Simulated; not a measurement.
# Ni2Ta, a composed functional: a self-consistent calculation at fixed positions

Program: an electronic-structure code (development build), plane waves with its own PAW datasets. The cell matches entry 1522278 of the Crystallography Open Database, at 1.029 times its volume per atom.

## Input

Lengths are in Å, energies in eV and positions fractional. Keys for the starting density, mixing and convergence are left out.

```yaml
crystal:
  lattice:
    - [0.0, 3.19055, 0.0]
    - [3.19055, 0.0, 0.0]
    - [1.595275, 1.595275, -4.013429]
  atoms:
    - { symbol: Ni, position: [0.333, 0.333, 0.334] }
    - { symbol: Ni, position: [0.667, 0.667, 0.666] }
    - { symbol: Ta, position: [0.0, 0.0, 0.0] }
kpoints:
  mp_grid: { grid: [4, 4, 3], shift: [0, 0, 0] }
magnetization:
  spin_polarized: false
scf:
  occupations: { method: fermi_dirac }
hamiltonian:
  pseudopotentials: { kind: paw }
  xc: { exchange: pbe, correlation: pbe, exx: { coeff: 0.112 } }
basis:
  ecutwfc: 420
```

## Result

The hybrid ran on the mesh above. Its free energy and density were then corrected to a 6×6×5 mesh, by adding the change that a PBE run showed between the two meshes.

- Free energy: -21609.9915 eV per cell, -7203.3305 eV per atom (its zero depends on the PAW datasets)
- Valence electrons: 49
- k-points at the start of the run: 17
- Spin: not polarised

Electrons near each atom are the smooth valence density's integral over a sphere (radii in Å: Ni 1.38, Ta 1.40). The spheres may overlap, only waves up to 11 Å⁻¹ are summed, and the values aren't ionic charges.

| Atom | Electrons |
|---|---|
| Ni 1 | 17.94 |
| Ni 2 | 17.94 |
| Ta 3 | 11.24 |

Long-wave Fourier components of the smooth valence density, as its integral over the cell times exp(-iG·r), in electrons:

| h k l | d, Å | Re | Im |
|---|---|---|---|
| 0 0 1 | 4.013 | -6.78 | 0.00 |
| 0 1 0 | 2.965 | -7.15 | 0.00 |
| 0 1 1 | 2.965 | -7.16 | 0.00 |
| 1 0 0 | 2.965 | -7.15 | 0.00 |
| 1 0 1 | 2.965 | -7.16 | 0.00 |
| 1 1 1 | 2.256 | 27.2 | 0.00 |
| 1 -1 0 | 2.256 | 27.2 | 0.00 |
| 0 1 2 | 2.050 | 24.9 | 0.00 |
| 0 1 -1 | 2.050 | 24.9 | 0.00 |
| 1 0 2 | 2.050 | 24.9 | 0.00 |
| 1 0 -1 | 2.050 | 24.9 | 0.00 |
| 0 0 2 | 2.007 | -7.01 | 0.00 |
| 1 1 0 | 1.967 | -7.03 | 0.00 |
| 1 1 2 | 1.967 | -7.03 | 0.00 |

This state isn't known to be the ground state.
